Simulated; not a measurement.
# S, a composed functional: a self-consistent calculation at fixed positions

Program: an electronic-structure code (development build), plane waves with its own PAW datasets. The system is an isolated atom, molecule or cluster in a periodic box.

## Input

Lengths are in Å, energies in eV and positions fractional. Keys for the starting density, mixing and convergence are left out.

```yaml
crystal:
  lattice:
    - [9.715157, 0.0, 0.0]
    - [0.0, 11.86946, 0.0]
    - [0.0, 0.0, 8.329542]
  atoms:
    - { symbol: S, position: [0.758559, 0.824923, 0.693894] }
kpoints:
  mp_grid: { grid: [1, 1, 1], shift: [0.0, 0.0, 0.0] }
magnetization:
  spin_polarized: false
scf:
  occupations: { method: gaussian, width: 0.2793 }
  lower_state_search: "off"
hamiltonian:
  pseudopotentials: { kind: paw }
  xc: { exchange: { slater: 0.67, b88: 0.33 }, correlation: pbesol }
basis:
  ecutwfc: 420
```

## Result

- Free energy: -868.4527 eV per cell, -868.4527 eV per atom (its zero depends on the PAW datasets)
- Energy extrapolated to zero smearing: -868.2373 eV per cell
- Valence electrons: 6
- k-points at the start of the run: 1
- Spin: not polarised

Electrons near each atom are the smooth valence density's integral over a sphere (radii in Å: S 1.32). The spheres may overlap, only waves up to 11 Å⁻¹ are summed, and the values aren't ionic charges.

| Atom | Electrons |
|---|---|
| S 1 | 4.69 |

Long-wave Fourier components of the smooth valence density, as its integral over the cell times exp(-iG·r), in electrons:

| h k l | d, Å | Re | Im |
|---|---|---|---|
| 0 1 0 | 11.870 | 2.57 | 5.04 |
| 1 0 0 | 9.715 | 0.29 | 5.49 |
| 0 0 1 | 8.329 | -1.84 | 4.99 |
| 1 1 0 | 7.518 | -4.49 | 2.60 |
| 1 -1 0 | 7.518 | 4.74 | 2.10 |
| 0 1 1 | 6.818 | -4.99 | 0.59 |
| 0 1 -1 | 6.818 | 3.41 | -3.68 |
| 1 0 1 | 6.324 | -4.67 | -1.44 |
| 1 0 -1 | 6.324 | 4.49 | -1.93 |
| 0 2 0 | 5.935 | -2.80 | 3.84 |
| 1 1 1 | 5.581 | -0.79 | -4.54 |
| 1 1 -1 | 5.581 | 3.54 | 2.95 |
| 1 -1 1 | 5.581 | -3.21 | 3.31 |
| 1 -1 -1 | 5.581 | 0.30 | -4.60 |

This state isn't known to be the ground state.
